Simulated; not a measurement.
# Ru2Ti2Cl6, a composed functional: a self-consistent calculation at fixed positions

Program: an electronic-structure code (development build), plane waves with its own PAW datasets. The cell is a known structure type with other elements put in, at an estimated volume. It was generated, and needn't be a real material.

## Input

Lengths are in Å, energies in eV and positions fractional. Keys for the starting density, mixing and convergence are left out.

```yaml
crystal:
  lattice:
    - [6.61138873, 0.0, 0.0]
    - [-3.30569386, 5.72563203, 0.0]
    - [0.0, 0.0, 5.48014124]
  atoms:
    - { symbol: Ru, position: [0.3333, 0.6667, 0.75] }
    - { symbol: Ru, position: [0.6666, 0.3333, 0.25] }
    - { symbol: Ti, position: [0.0, 0.0, 0.0] }
    - { symbol: Ti, position: [0.0, 0.0, 0.5] }
    - { symbol: Cl, position: [0.15346, 0.30692, 0.25] }
    - { symbol: Cl, position: [0.84654, 0.15346, 0.75] }
    - { symbol: Cl, position: [0.69308, 0.84654, 0.25] }
    - { symbol: Cl, position: [0.84654, 0.69308, 0.75] }
    - { symbol: Cl, position: [0.15346, 0.84654, 0.25] }
    - { symbol: Cl, position: [0.30692, 0.15346, 0.75] }
kpoints:
  mp_grid: { grid: [3, 3, 4], shift: [0.0, 0.0, 0.5] }
magnetization:
  spin_polarized: false
scf:
  occupations: { method: fermi_dirac }
  lower_state_search: "off"
hamiltonian:
  pseudopotentials: { kind: paw }
  xc: { exchange: { rpw86: 0.19, b88: 0.81 }, correlation: pbe }
basis:
  ecutwfc: 420
```

## Result

- Free energy: -23326.3272 eV per cell, -2332.6327 eV per atom (its zero depends on the PAW datasets)
- Energy extrapolated to zero smearing: -23325.8757 eV per cell
- Valence electrons: 98
- k-points at the start of the run: 8
- Spin: not polarised

Electrons near each atom are the smooth valence density's integral over a sphere (radii in Å: Ru 1.40, Ti 1.40, Cl 1.28). The spheres may overlap, only waves up to 11 Å⁻¹ are summed, and the values aren't ionic charges.

| Atom | Electrons |
|---|---|
| Ru 1 | 14.58 |
| Ru 2 | 14.58 |
| Ti 3 | 12.00 |
| Ti 4 | 12.00 |
| Cl 5 | 6.41 |
| Cl 6 | 6.41 |
| Cl 7 | 6.41 |
| Cl 8 | 6.41 |
| Cl 9 | 6.41 |
| Cl 10 | 6.41 |

Long-wave Fourier components of the smooth valence density, as its integral over the cell times exp(-iG·r), in electrons:

| h k l | d, Å | Re | Im |
|---|---|---|---|
| 0 1 0 | 5.726 | 15.7 | 0.00 |
| 1 0 0 | 5.726 | 15.7 | 0.00 |
| 1 -1 0 | 5.726 | 15.7 | 0.00 |
| 0 1 1 | 3.959 | -13.9 | 0.00 |
| 0 1 -1 | 3.959 | 13.9 | 0.00 |
| 1 0 1 | 3.959 | 13.8 | 0.01 |
| 1 0 -1 | 3.959 | -13.8 | -0.01 |
| 1 -1 1 | 3.959 | -13.8 | -0.01 |
| 1 -1 -1 | 3.959 | 13.8 | 0.01 |
| 1 1 0 | 3.306 | 29.4 | 0.01 |
| 1 -2 0 | 3.306 | 29.4 | 0.01 |
| 2 -1 0 | 3.306 | 29.4 | 0.01 |
| 0 2 0 | 2.863 | -4.52 | 0.00 |
| 2 0 0 | 2.863 | -4.51 | -0.01 |

This state isn't known to be the ground state.
